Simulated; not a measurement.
# Au2TmIn, PBE: a self-consistent calculation at fixed positions

Program: an electronic-structure code (development build), plane waves with its own PAW datasets. The cell is strained, with displaced atoms. It was generated, and needn't be a real material.

## Input

Lengths are in Å, energies in eV and positions fractional. Keys for the starting density, mixing and convergence are left out.

```yaml
crystal:
  lattice:
    - [0.037721, 3.393347, 3.515139]
    - [3.289189, 0.133206, 3.419654]
    - [3.369815, 3.378488, 0.05258]
  atoms:
    - { symbol: Au, position: [0.18364, 0.288792, 0.290507] }
    - { symbol: Au, position: [0.802157, 0.722078, 0.721889] }
    - { symbol: Tm, position: [0.525027, 0.427831, 0.571974] }
    - { symbol: In, position: [0.082291, 0.974062, 0.906246] }
kpoints:
  mp_grid: { grid: [5, 5, 5], shift: [0.5, 0.0, 0.5] }
magnetization:
  spin_polarized: true
scf:
  occupations: { method: fermi_dirac }
hamiltonian:
  pseudopotentials: { kind: paw }
  xc: pbe
basis:
  ecutwfc: 420
```

## Result

- Free energy: -44808.6221 eV per cell, -11202.1555 eV per atom (its zero depends on the PAW datasets)
- Energy extrapolated to zero smearing: -44808.4976 eV per cell
- Valence electrons: 74
- k-points at the start of the run: 63
- Spin: collinear
- Total spin moment of the cell: about 1.4 μB

Electrons near each atom are the smooth valence density's integral over a sphere (radii in Å: Au 1.40, Tm 1.40, In 1.40). The spheres may overlap, only waves up to 11 Å⁻¹ are summed, and the values aren't ionic charges. The spin moments are the program's own, from other spheres that don't overlap.

| Atom | Electrons | Spin moment, μB |
|---|---|---|
| Au 1 | 18.17 | 0.00 |
| Au 2 | 18.04 | 0.00 |
| Tm 3 | 21.17 | 1.39 |
| In 4 | 11.82 | 0.00 |

Long-wave Fourier components of the smooth valence density, as the integral over the cell of the density times exp(-iG·r), in electrons:

| h k l | d, Å | Re | Im |
|---|---|---|---|
| 1 1 1 | 3.961 | -7.33 | 4.93 |
| 1 0 0 | 3.898 | 0.52 | -1.25 |
| 0 0 1 | 3.881 | -14.5 | 13.2 |
| 0 1 0 | 3.755 | -12.8 | -6.08 |
| 1 1 0 | 3.438 | -1.65 | 1.76 |
| 1 0 1 | 3.315 | -3.31 | -9.12 |
| 0 1 1 | 3.309 | -0.49 | 7.31 |
| 2 1 1 | 2.441 | 36.7 | -5.62 |
| 1 0 -1 | 2.401 | 30.9 | -0.11 |
| 1 1 2 | 2.385 | 32.7 | -4.57 |
| 1 2 1 | 2.368 | 35.7 | 5.10 |
| 0 1 -1 | 2.336 | 31.2 | 8.17 |
| 1 -1 0 | 2.301 | 29.6 | -9.91 |
| 2 1 0 | 2.086 | -16.3 | -5.96 |

This state isn't known to be the ground state. An open f shell has many self-consistent states, and a run often ends in a higher one.
